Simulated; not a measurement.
# Sc2Si2Au2, LDA: a self-consistent calculation at fixed positions

Program: an electronic-structure code (development build), plane waves with its own PAW datasets. The cell is a crystal's, with a point defect. It was generated, and needn't be a real material.

## Input

Lengths are in Å, energies in eV and positions fractional. Keys for the starting density, mixing and convergence are left out.

```yaml
crystal:
  lattice:
    - [4.334692, -0.008881, 0.002812]
    - [-2.175037, 3.734608, 0.012788]
    - [0.004542, 0.026472, 6.948418]
  atoms:
    - { symbol: Sc, position: [0.999937, 0.997001, 0.502613] }
    - { symbol: Si, position: [0.670685, 0.339824, 0.21332] }
    - { symbol: Au, position: [0.65983, 0.342315, 0.784889] }
    - { symbol: Sc, position: [0.991914, 0.987144, 0.996358] }
    - { symbol: Si, position: [0.340458, 0.661321, 0.288651] }
    - { symbol: Au, position: [0.336058, 0.685528, 0.6997] }
kpoints:
  mp_grid: { grid: [5, 5, 3], shift: [0.0, 0.0, 0.5] }
magnetization:
  spin_polarized: false
scf:
  occupations: { method: fermi_dirac }
  lower_state_search: "off"
hamiltonian:
  pseudopotentials: { kind: paw }
  xc: lda
basis:
  ecutwfc: 420
```

## Result

- Free energy: -31127.9651 eV per cell, -5187.9942 eV per atom (its zero depends on the PAW datasets)
- Energy extrapolated to zero smearing: -31127.8997 eV per cell
- Valence electrons: 68
- k-points at the start of the run: 38
- Spin: not polarised

Electrons near each atom are the smooth valence density's integral over a sphere (radii in Å: Sc 1.40, Si 1.40, Au 1.40). The spheres may overlap, only waves up to 11 Å⁻¹ are summed, and the values aren't ionic charges.

| Atom | Electrons |
|---|---|
| Sc 1 | 9.54 |
| Si 2 | 3.29 |
| Au 3 | 18.14 |
| Sc 4 | 9.50 |
| Si 5 | 3.30 |
| Au 6 | 18.15 |

Long-wave Fourier components of the smooth valence density, as the integral over the cell of the density times exp(-iG·r), in electrons:

| h k l | d, Å | Re | Im |
|---|---|---|---|
| 0 0 1 | 6.948 | -1.65 | 27.5 |
| 1 -1 0 | 3.755 | -0.51 | -1.71 |
| 1 0 0 | 3.741 | -1.45 | 0.27 |
| 0 1 0 | 3.730 | -0.04 | 1.90 |
| 0 0 2 | 3.474 | -11.0 | -2.06 |
| 1 -1 -1 | 3.307 | -0.41 | 4.30 |
| 1 0 1 | 3.301 | 0.50 | -4.62 |
| 1 -1 1 | 3.300 | 2.71 | -17.0 |
| 0 1 1 | 3.297 | -0.74 | -15.8 |
| 1 0 -1 | 3.287 | 0.62 | 17.8 |
| 0 1 -1 | 3.276 | 0.75 | 3.80 |
| 1 -1 -2 | 2.553 | 11.5 | -0.35 |
| 1 0 2 | 2.552 | 12.1 | 0.33 |
| 0 1 2 | 2.552 | 27.8 | 0.76 |

This state isn't known to be the ground state.
